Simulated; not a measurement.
# Se3Ni2N3B2, PBE: a self-consistent calculation at fixed positions

Program: an electronic-structure code (development build), plane waves with its own PAW datasets. The cell is a known structure type with other elements put in, at an estimated volume. It was generated, and needn't be a real material.

## Input

Lengths are in Å, energies in eV and positions fractional. Keys for the starting density, mixing and convergence are left out.

```yaml
crystal:
  lattice:
    - [0.0, 3.595874, 0.0]
    - [3.595874, 0.0, 0.0]
    - [1.797937, 1.797937, -9.912879]
  atoms:
    - { symbol: Se, position: [0.37054, 0.37054, 0.25892] }
    - { symbol: Se, position: [0.62946, 0.62946, 0.74108] }
    - { symbol: Ni, position: [0.25, 0.75, 0.5] }
    - { symbol: Ni, position: [0.75, 0.25, 0.5] }
    - { symbol: "N", position: [0.1242, 0.1242, 0.7516] }
    - { symbol: "N", position: [0.8758, 0.8758, 0.2484] }
    - { symbol: Se, position: [0.0, 0.0, 0.0] }
    - { symbol: "N", position: [0.5, 0.5, 0.0] }
    - { symbol: B, position: [0.1937, 0.1937, 0.6126] }
    - { symbol: B, position: [0.8063, 0.8063, 0.3874] }
kpoints:
  mp_grid: { grid: [5, 5, 2], shift: [0.0, 0.0, 0.0] }
magnetization:
  spin_polarized: false
scf:
  occupations: { method: fermi_dirac }
  lower_state_search: "off"
hamiltonian:
  pseudopotentials: { kind: paw }
  xc: pbe
basis:
  ecutwfc: 420
```

## Result

- Free energy: -29541.0744 eV per cell, -2954.1074 eV per atom (its zero depends on the PAW datasets)
- Energy extrapolated to zero smearing: -29540.9866 eV per cell
- Valence electrons: 105
- k-points at the start of the run: 18
- Spin: not polarised

Electrons near each atom are the smooth valence density's integral over a sphere (radii in Å: Se 1.40, Ni 1.38, N 1.02, B 1.15). The spheres may overlap, only waves up to 11 Å⁻¹ are summed, and the values aren't ionic charges.

| Atom | Electrons |
|---|---|
| Se 1 | 14.64 |
| Se 2 | 14.64 |
| Ni 3 | 18.01 |
| Ni 4 | 18.01 |
| N 5 | 4.81 |
| N 6 | 4.81 |
| Se 7 | 14.43 |
| N 8 | 4.29 |
| B 9 | 3.62 |
| B 10 | 3.62 |

Long-wave Fourier components of the smooth valence density, as its integral over the cell times exp(-iG·r), in electrons:

| h k l | d, Å | Re | Im |
|---|---|---|---|
| 0 0 1 | 9.913 | -20.6 | 0.00 |
| 0 0 2 | 4.956 | 15.1 | 0.00 |
| 0 1 0 | 3.538 | -1.74 | 0.00 |
| 0 1 1 | 3.538 | -1.74 | 0.00 |
| 1 0 0 | 3.538 | -1.74 | 0.00 |
| 1 0 1 | 3.538 | -1.74 | 0.00 |
| 0 0 3 | 3.304 | -8.27 | 0.00 |
| 0 1 2 | 3.159 | 17.3 | 0.00 |
| 0 1 -1 | 3.159 | 17.3 | 0.00 |
| 1 0 2 | 3.159 | 17.3 | 0.00 |
| 1 0 -1 | 3.159 | 17.3 | 0.00 |
| 0 1 3 | 2.664 | 16.7 | 0.00 |
| 0 1 -2 | 2.664 | 16.7 | 0.00 |
| 1 0 3 | 2.664 | 16.7 | 0.00 |

This state isn't known to be the ground state.
